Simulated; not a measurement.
# Na2Sb6Ni2, r2SCAN: a self-consistent calculation at fixed positions

Program: an electronic-structure code (development build), plane waves with its own PAW datasets. The cell is a crystal's, with a point defect. It was generated, and needn't be a real material.

## Input

Lengths are in Å, energies in eV and positions fractional. Keys for the starting density, mixing and convergence are left out.

```yaml
crystal:
  lattice:
    - [3.658759, -0.000628, -0.001272]
    - [1.830423, -6.077113, -0.001863]
    - [0.003111, -0.001806, -8.938637]
  atoms:
    - { symbol: Na, position: [0.909938, 0.129594, 0.743982] }
    - { symbol: Sb, position: [0.080766, 0.852808, 0.278453] }
    - { symbol: Sb, position: [0.613771, 0.794766, 0.928688] }
    - { symbol: Sb, position: [0.390141, 0.293638, 0.445994] }
    - { symbol: Sb, position: [0.420812, 0.219012, 0.046487] }
    - { symbol: Sb, position: [0.567321, 0.744525, 0.57351] }
    - { symbol: Na, position: [0.210876, 0.505728, 0.754428] }
    - { symbol: Sb, position: [0.744707, 0.540139, 0.247083] }
    - { symbol: Ni, position: [0.989795, 0.992895, 0.006186] }
    - { symbol: Ni, position: [0.966474, 0.983458, 0.500053] }
kpoints:
  mp_grid: { grid: [5, 3, 2], shift: [0.0, 0.5, 0.0] }
magnetization:
  spin_polarized: false
scf:
  occupations: { method: fermi_dirac }
  lower_state_search: "off"
hamiltonian:
  pseudopotentials: { kind: paw }
  xc: r2scan
basis:
  ecutwfc: 500
```

## Result

- Free energy: -53658.9381 eV per cell, -5365.8938 eV per atom (its zero depends on the PAW datasets)
- Energy extrapolated to zero smearing: -53658.8601 eV per cell
- Valence electrons: 144
- k-points at the start of the run: 16
- Spin: not polarised

Electrons near each atom are the smooth valence density's integral over a sphere (radii in Å: Na 1.40, Sb 1.40, Ni 1.38). The spheres may overlap, only waves up to 11 Å⁻¹ are summed, and the values aren't ionic charges.

| Atom | Electrons |
|---|---|
| Na 1 | 8.55 |
| Sb 2 | 13.55 |
| Sb 3 | 13.45 |
| Sb 4 | 13.16 |
| Sb 5 | 13.41 |
| Sb 6 | 13.29 |
| Na 7 | 8.49 |
| Sb 8 | 13.31 |
| Ni 9 | 18.64 |
| Ni 10 | 18.38 |

Long-wave Fourier components of the smooth valence density, as its integral over the cell times exp(-iG·r), in electrons:

| h k l | d, Å | Re | Im |
|---|---|---|---|
| 0 0 1 | 8.939 | -2.02 | -7.64 |
| 0 1 0 | 6.077 | 28.2 | 10.6 |
| 0 1 1 | 5.026 | 6.99 | 0.05 |
| 0 1 -1 | 5.024 | 6.72 | -6.31 |
| 0 0 2 | 4.469 | 27.0 | 2.86 |
| 0 1 2 | 3.601 | 34.7 | -6.54 |
| 0 1 -2 | 3.600 | 38.7 | -7.17 |
| 1 1 0 | 3.504 | 18.3 | 7.73 |
| 1 0 0 | 3.503 | 12.0 | 5.64 |
| 1 1 1 | 3.263 | -6.69 | -5.26 |
| 1 0 1 | 3.262 | -0.98 | -0.97 |
| 1 1 -1 | 3.261 | -8.09 | 2.37 |
| 1 0 -1 | 3.261 | -1.36 | 5.17 |
| 0 2 0 | 3.038 | 6.39 | 6.61 |

This state isn't known to be the ground state.
